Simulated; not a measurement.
# Ge2LaOs2, r2SCAN: a self-consistent calculation at fixed positions

Program: an electronic-structure code (development build), plane waves with its own PAW datasets. The cell is a known structure type with other elements put in, then strained and with its atoms displaced. It was generated, and needn't be a real material.

## Input

Lengths are in Å, energies in eV and positions fractional. Keys for the starting density, mixing and convergence are left out.

```yaml
crystal:
  lattice:
    - [0.00317, 4.399789, -0.074262]
    - [4.232113, 0.00317, 0.015797]
    - [2.099212, 2.288119, -5.158312]
  atoms:
    - { symbol: Ge, position: [0.382859, 0.38276, 0.249098] }
    - { symbol: Ge, position: [0.637642, 0.629075, 0.733604] }
    - { symbol: La, position: [0.004207, 0.982487, 0.001422] }
    - { symbol: Os, position: [0.763931, 0.256506, 0.495474] }
    - { symbol: Os, position: [0.243075, 0.733183, 0.499797] }
kpoints:
  mp_grid: { grid: [5, 5, 4], shift: [0.0, 0.5, 0.0] }
magnetization:
  spin_polarized: false
scf:
  occupations: { method: fermi_dirac, width: 0.0648 }
  lower_state_search: "off"
hamiltonian:
  pseudopotentials: { kind: paw }
  xc: r2scan
basis:
  ecutwfc: 500
```

## Result

- Free energy: -37667.8331 eV per cell, -7533.5666 eV per atom (its zero depends on the PAW datasets)
- Energy extrapolated to zero smearing: -37667.8139 eV per cell
- Valence electrons: 71
- k-points at the start of the run: 51
- Spin: not polarised

Electrons near each atom are the smooth valence density's integral over a sphere (radii in Å: Ge 1.40, La 1.40, Os 1.40). The spheres may overlap, only waves up to 11 Å⁻¹ are summed, and the values aren't ionic charges.

| Atom | Electrons |
|---|---|
| Ge 1 | 13.49 |
| Ge 2 | 13.55 |
| La 3 | 8.20 |
| Os 4 | 14.96 |
| Os 5 | 14.97 |

Long-wave Fourier components of the smooth valence density, as its integral over the cell times exp(-iG·r), in electrons:

| h k l | d, Å | Re | Im |
|---|---|---|---|
| 0 0 1 | 5.127 | -20.0 | -0.52 |
| 1 0 1 | 4.092 | -10.5 | -0.05 |
| 1 0 0 | 3.993 | -8.00 | 0.80 |
| 0 1 0 | 3.922 | -11.7 | 1.18 |
| 0 1 1 | 3.902 | -7.49 | 0.40 |
| 1 1 1 | 3.052 | 5.15 | -1.10 |
| 1 -1 0 | 3.047 | 5.03 | -0.08 |
| 1 0 2 | 2.744 | 18.0 | 0.48 |
| 0 1 -1 | 2.669 | 17.7 | -0.81 |
| 1 0 -1 | 2.656 | 15.2 | -1.60 |
| 1 -1 1 | 2.653 | 18.5 | -1.09 |
| 0 1 2 | 2.650 | 16.3 | 1.24 |
| 1 1 2 | 2.644 | 17.1 | 0.83 |
| 1 1 0 | 2.602 | 18.2 | 0.42 |

This state isn't known to be the ground state.
